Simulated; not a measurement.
# K2As2Sn2, revPBE: a self-consistent calculation at fixed positions

Program: an electronic-structure code (development build), plane waves with its own PAW datasets. The cell is strained, with displaced atoms. It was generated, and needn't be a real material.

## Input

Lengths are in Å, energies in eV and positions fractional. Keys for the starting density, mixing and convergence are left out.

```yaml
crystal:
  lattice:
    - [4.083679, -0.01006, -0.025475]
    - [-2.050552, 3.494901, 0.029275]
    - [-0.079749, 0.059778, 12.766403]
  atoms:
    - { symbol: K, position: [0.321567, 0.682824, 0.002465] }
    - { symbol: K, position: [0.690793, 0.305967, 0.504818] }
    - { symbol: As, position: [0.388453, 0.673265, 0.669789] }
    - { symbol: As, position: [0.667488, 0.369375, 0.177351] }
    - { symbol: Sn, position: [0.948672, 0.973356, 0.266937] }
    - { symbol: Sn, position: [0.045734, 0.064789, 0.775651] }
kpoints:
  mp_grid: { grid: [5, 5, 2], shift: [0.5, 0.0, 0.0] }
magnetization:
  spin_polarized: false
scf:
  occupations: { method: fermi_dirac }
  lower_state_search: "off"
hamiltonian:
  pseudopotentials: { kind: paw }
  xc: revpbe
basis:
  ecutwfc: 420
```

## Result

- Free energy: -24864.4216 eV per cell, -4144.0703 eV per atom (its zero depends on the PAW datasets)
- Energy extrapolated to zero smearing: -24864.4190 eV per cell
- Valence electrons: 76
- k-points at the start of the run: 26
- Spin: not polarised

Electrons near each atom are the smooth valence density's integral over a sphere (radii in Å: K 1.40, As 1.40, Sn 1.40). The spheres may overlap, only waves up to 11 Å⁻¹ are summed, and the values aren't ionic charges.

| Atom | Electrons |
|---|---|
| K 1 | 7.87 |
| K 2 | 7.87 |
| As 3 | 14.15 |
| As 4 | 14.25 |
| Sn 5 | 12.35 |
| Sn 6 | 12.27 |

Long-wave Fourier components of the smooth valence density, as the integral over the cell of the density times exp(-iG·r), in electrons:

| h k l | d, Å | Re | Im |
|---|---|---|---|
| 0 0 1 | 12.765 | 0.11 | -0.29 |
| 0 0 2 | 6.383 | -23.8 | -16.5 |
| 0 0 3 | 4.255 | -1.27 | 2.62 |
| 1 -1 0 | 3.532 | 4.68 | 3.31 |
| 1 0 0 | 3.517 | -0.94 | 2.96 |
| 0 1 0 | 3.490 | 0.56 | -0.56 |
| 1 -1 -1 | 3.418 | 19.0 | -2.53 |
| 1 0 -1 | 3.396 | -18.1 | -0.92 |
| 1 -1 1 | 3.391 | -17.4 | -1.07 |
| 1 0 1 | 3.385 | 21.5 | -5.83 |
| 0 1 1 | 3.374 | -11.3 | 2.91 |
| 0 1 -1 | 3.358 | 9.61 | -0.21 |
| 0 0 4 | 3.191 | 17.7 | 9.74 |
| 1 -1 -2 | 3.111 | -20.2 | -10.3 |

This state isn't known to be the ground state.
